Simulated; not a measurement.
# K2Zn2Sb2, a composed functional: a self-consistent calculation at fixed positions

Program: an electronic-structure code (development build), plane waves with its own PAW datasets. The cell is strained, with displaced atoms. It was generated, and needn't be a real material.

## Input

Lengths are in Å, energies in eV and positions fractional. Keys for the starting density, mixing and convergence are left out.

```yaml
crystal:
  lattice:
    - [4.472924, 0.020464, 0.014627]
    - [-2.218739, 3.877226, -0.024274]
    - [0.033829, -0.045293, 10.380456]
  atoms:
    - { symbol: K, position: [0.981024, 0.986398, 0.014275] }
    - { symbol: K, position: [0.997705, 0.985692, 0.503353] }
    - { symbol: Zn, position: [0.350163, 0.697508, 0.752277] }
    - { symbol: Zn, position: [0.633542, 0.303232, 0.235591] }
    - { symbol: Sb, position: [0.356701, 0.655358, 0.24606] }
    - { symbol: Sb, position: [0.687341, 0.326427, 0.739081] }
kpoints:
  mp_grid: { grid: [5, 5, 2], shift: [0.5, 0.0, 0.0] }
magnetization:
  spin_polarized: false
scf:
  occupations: { method: cold, width: 0.0598 }
  lower_state_search: "off"
hamiltonian:
  pseudopotentials: { kind: paw }
  xc: { exchange: r2scan, correlation: pbe }
basis:
  ecutwfc: 500
```

## Result

- Free energy: -22735.4987 eV per cell, -3789.2498 eV per atom (its zero depends on the PAW datasets)
- Energy extrapolated to zero smearing: -22735.4987 eV per cell
- Valence electrons: 72
- k-points at the start of the run: 26
- Spin: not polarised

Electrons near each atom are the smooth valence density's integral over a sphere (radii in Å: K 1.40, Zn 1.40, Sb 1.40). The spheres may overlap, only waves up to 11 Å⁻¹ are summed, and the values aren't ionic charges.

| Atom | Electrons |
|---|---|
| K 1 | 7.84 |
| K 2 | 7.84 |
| Zn 3 | 11.28 |
| Zn 4 | 11.31 |
| Sb 5 | 13.28 |
| Sb 6 | 13.26 |

Long-wave Fourier components of the smooth valence density, as the integral over the cell of the density times exp(-iG·r), in electrons:

| h k l | d, Å | Re | Im |
|---|---|---|---|
| 0 0 1 | 10.380 | 0.55 | -0.54 |
| 0 0 2 | 5.190 | -31.4 | -5.46 |
| 1 0 0 | 3.892 | -10.6 | 1.73 |
| 0 1 0 | 3.887 | -5.07 | 0.45 |
| 1 -1 0 | 3.862 | -7.98 | 1.24 |
| 0 1 -1 | 3.651 | -0.51 | -0.51 |
| 1 0 1 | 3.646 | -3.85 | 3.04 |
| 1 0 -1 | 3.643 | 2.68 | -2.50 |
| 1 -1 1 | 3.631 | 2.08 | -3.95 |
| 0 1 1 | 3.630 | 0.17 | 0.81 |
| 1 -1 -1 | 3.607 | -2.25 | 5.53 |
| 0 0 3 | 3.460 | -1.75 | -1.29 |
| 0 1 -2 | 3.124 | 27.6 | 1.10 |
| 1 0 2 | 3.116 | 32.5 | 0.65 |

This state isn't known to be the ground state.
